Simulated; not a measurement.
# Bi2CO5, r2SCAN: a self-consistent calculation at fixed positions

Program: an electronic-structure code (development build), plane waves with its own PAW datasets. The cell is disordered. It was generated, and needn't be a real material.

## Input

Lengths are in Å, energies in eV and positions fractional. Keys for the starting density, mixing and convergence are left out.

```yaml
crystal:
  lattice:
    - [4.720375, 1.037869, 0.101814]
    - [-0.072129, 4.942813, -0.448335]
    - [0.816548, 0.166638, 4.855675]
  atoms:
    - { symbol: Bi, position: [0.011347, 0.603499, 0.084468] }
    - { symbol: Bi, position: [0.351655, 0.80106, 0.516808] }
    - { symbol: C, position: [0.455544, 0.116667, 0.020384] }
    - { symbol: O, position: [0.888331, 0.147035, 0.915605] }
    - { symbol: O, position: [0.806176, 0.866044, 0.662387] }
    - { symbol: O, position: [0.567114, 0.526332, 0.894189] }
    - { symbol: O, position: [0.380283, 0.302769, 0.663634] }
    - { symbol: O, position: [0.961679, 0.424272, 0.589933] }
kpoints:
  mp_grid: { grid: [4, 4, 4], shift: [0.0, 0.0, 0.5] }
magnetization:
  spin_polarized: false
scf:
  occupations: { method: methfessel_paxton, width: 0.0112 }
  lower_state_search: "off"
hamiltonian:
  pseudopotentials: { kind: paw }
  xc: r2scan
basis:
  ecutwfc: 500
```

## Result

- Free energy: -27893.2306 eV per cell, -3486.6538 eV per atom (its zero depends on the PAW datasets)
- Energy extrapolated to zero smearing: -27893.2306 eV per cell
- Valence electrons: 64
- k-points at the start of the run: 32
- Spin: not polarised

Electrons near each atom are the smooth valence density's integral over a sphere (radii in Å: Bi 1.40, C 1.06, O 0.95). The spheres may overlap, only waves up to 11 Å⁻¹ are summed, and the values aren't ionic charges.

| Atom | Electrons |
|---|---|
| Bi 1 | 12.49 |
| Bi 2 | 12.47 |
| C 3 | 2.94 |
| O 4 | 5.35 |
| O 5 | 5.39 |
| O 6 | 5.38 |
| O 7 | 5.39 |
| O 8 | 5.33 |

Long-wave Fourier components of the smooth valence density, as the integral over the cell of the density times exp(-iG·r), in electrons:

| h k l | d, Å | Re | Im |
|---|---|---|---|
| 0 1 0 | 4.842 | -8.06 | 8.31 |
| 0 0 1 | 4.813 | 0.29 | 13.1 |
| 1 0 0 | 4.638 | 3.86 | -2.10 |
| 1 1 0 | 3.774 | -3.14 | 1.43 |
| 1 0 1 | 3.747 | 3.74 | 3.87 |
| 0 1 -1 | 3.596 | -10.9 | -7.15 |
| 0 1 1 | 3.256 | -0.56 | -4.10 |
| 1 1 1 | 3.110 | 0.14 | 10.6 |
| 1 0 -1 | 3.042 | 10.2 | 11.7 |
| 1 -1 0 | 3.041 | -7.51 | 0.29 |
| 1 1 -1 | 2.848 | 0.06 | 3.85 |
| 1 -1 1 | 2.836 | -0.87 | 4.09 |
| 0 2 0 | 2.421 | -1.89 | 0.42 |
| 0 0 2 | 2.407 | 11.2 | -9.99 |

This state isn't known to be the ground state.
